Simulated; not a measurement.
# IrCeIn2, LDA: a self-consistent calculation at fixed positions

Program: an electronic-structure code (development build), plane waves with its own PAW datasets. The cell is a known structure type with other elements put in, at an estimated volume. It was generated, and needn't be a real material.

## Input

Lengths are in Å, energies in eV and positions fractional. Keys for the starting density, mixing and convergence are left out.

```yaml
crystal:
  lattice:
    - [0.0, 3.53834586, 3.53834586]
    - [3.53834586, 0.0, 3.53834586]
    - [3.53834586, 3.53834586, 0.0]
  atoms:
    - { symbol: Ir, position: [0.0, 0.0, 0.0], spin: 1, spin_axis: [0.53452, 0.80178, 0.26726] }
    - { symbol: Ce, position: [0.5, 0.5, 0.5], spin: 1, spin_axis: [-0.8165, -0.40825, 0.40825] }
    - { symbol: In, position: [0.25, 0.25, 0.25] }
    - { symbol: In, position: [0.75, 0.75, 0.75] }
kpoints:
  mp_grid: { grid: [5, 5, 5], shift: [0.0, 0.0, 0.0] }
magnetization:
  noncollinear: true
  spin_orbit: false
scf:
  occupations: { method: fermi_dirac }
hamiltonian:
  pseudopotentials: { kind: paw }
  xc: lda
basis:
  ecutwfc: 420
```

## Result

- Free energy: -28976.1704 eV per cell, -7244.0426 eV per atom (its zero depends on the PAW datasets)
- Energy extrapolated to zero smearing: -28976.0740 eV per cell
- Valence electrons: 55
- k-points at the start of the run: 10
- Spin: spinor wavefunctions
- Total spin moment of the cell: about (-0.2, 0.2, 0.5) μB

Electrons near each atom are the smooth valence density's integral over a sphere (radii in Å: Ir 1.40, Ce 1.40, In 1.40). The spheres may overlap, only waves up to 11 Å⁻¹ are summed, and the values aren't ionic charges. The spin moments are the program's own, under a smooth weight round each atom that overlaps its neighbours', so an atom can show some of a neighbour's spin and they needn't add up to the total.

| Atom | Electrons | Spin moment (x, y, z), μB |
|---|---|---|
| Ir 1 | 15.66 | 0.01, -0.01, -0.02 |
| Ce 2 | 9.43 | -0.22, 0.21, 0.43 |
| In 3 | 11.59 | 0.00, 0.00, 0.01 |
| In 4 | 11.59 | 0.00, 0.00, 0.01 |

Long-wave Fourier components of the smooth valence density, as the integral over the cell of the density times exp(-iG·r), in electrons:

| h k l | d, Å | Re | Im |
|---|---|---|---|
| 0 0 1 | 4.086 | 5.78 | 0.00 |
| 0 1 0 | 4.086 | 5.78 | 0.00 |
| 1 0 0 | 4.086 | 5.78 | 0.00 |
| 1 1 1 | 4.086 | 5.78 | 0.00 |
| 0 1 1 | 3.538 | 0.10 | 0.00 |
| 1 0 1 | 3.538 | 0.10 | 0.00 |
| 1 1 0 | 3.538 | 0.10 | 0.00 |
| 0 1 -1 | 2.502 | 23.7 | 0.00 |
| 1 0 -1 | 2.502 | 23.7 | 0.00 |
| 1 1 2 | 2.502 | 23.7 | 0.00 |
| 1 2 1 | 2.502 | 23.7 | 0.00 |
| 1 -1 0 | 2.502 | 23.7 | 0.00 |
| 2 1 1 | 2.502 | 23.7 | 0.00 |
| 0 1 2 | 2.134 | 4.27 | 0.00 |

This state isn't known to be the ground state. An open f shell has many self-consistent states, and a run often ends in a higher one.
